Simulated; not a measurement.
# Ir4Y2, PBE: a self-consistent calculation at fixed positions

Program: an electronic-structure code (development build), plane waves with its own PAW datasets. The cell is a known structure type with other elements put in, at an estimated volume. It was generated, and needn't be a real material.

## Input

Lengths are in Å, energies in eV and positions fractional. Keys for the starting density, mixing and convergence are left out.

```yaml
crystal:
  lattice:
    - [-2.238402, 3.607153, 3.678731]
    - [4.476804, 0.0, 0.0]
    - [2.238402, 3.607153, -3.678731]
  atoms:
    - { symbol: Ir, position: [0.21, 0.159, 0.892] }
    - { symbol: Ir, position: [0.608, 0.159, 0.29] }
    - { symbol: Ir, position: [0.79, 0.841, 0.108] }
    - { symbol: Ir, position: [0.392, 0.841, 0.71] }
    - { symbol: "Y", position: [0.797, 0.547, 0.703] }
    - { symbol: "Y", position: [0.203, 0.453, 0.297] }
kpoints:
  mp_grid: { grid: [4, 5, 4], shift: [0.5, 0.0, 0.5] }
magnetization:
  spin_polarized: false
scf:
  occupations: { method: fermi_dirac }
  lower_state_search: "off"
hamiltonian:
  pseudopotentials: { kind: paw }
  xc: pbe
basis:
  ecutwfc: 420
```

## Result

- Free energy: -55441.9938 eV per cell, -9240.3323 eV per atom (its zero depends on the PAW datasets)
- Energy extrapolated to zero smearing: -55441.8868 eV per cell
- Valence electrons: 90
- k-points at the start of the run: 26
- Spin: not polarised

Electrons near each atom are the smooth valence density's integral over a sphere (radii in Å: Ir 1.40, Y 1.40). The spheres may overlap, only waves up to 11 Å⁻¹ are summed, and the values aren't ionic charges.

| Atom | Electrons |
|---|---|
| Ir 1 | 16.05 |
| Ir 2 | 16.05 |
| Ir 3 | 16.05 |
| Ir 4 | 16.05 |
| Y 5 | 8.89 |
| Y 6 | 8.89 |

Long-wave Fourier components of the smooth valence density, as its integral over the cell times exp(-iG·r), in electrons:

| h k l | d, Å | Re | Im |
|---|---|---|---|
| 1 0 0 | 5.151 | -10.1 | 0.00 |
| 0 0 1 | 5.151 | 10.1 | 0.00 |
| 0 1 0 | 3.825 | 13.4 | 0.00 |
| 1 -1 -1 | 3.825 | 13.4 | 0.00 |
| 1 0 -1 | 3.679 | -8.78 | 0.00 |
| 1 0 1 | 3.607 | 24.6 | 0.00 |
| 0 1 -1 | 2.644 | 14.9 | 0.00 |
| 1 1 0 | 2.644 | -14.9 | 0.00 |
| 1 -1 -2 | 2.644 | 14.9 | 0.00 |
| 2 -1 -1 | 2.644 | -14.9 | 0.00 |
| 0 1 2 | 2.624 | 23.2 | 0.00 |
| 1 1 1 | 2.624 | 23.2 | 0.00 |
| 1 -1 1 | 2.624 | 23.2 | 0.00 |
| 2 -1 0 | 2.624 | 23.2 | 0.00 |

This state isn't known to be the ground state.
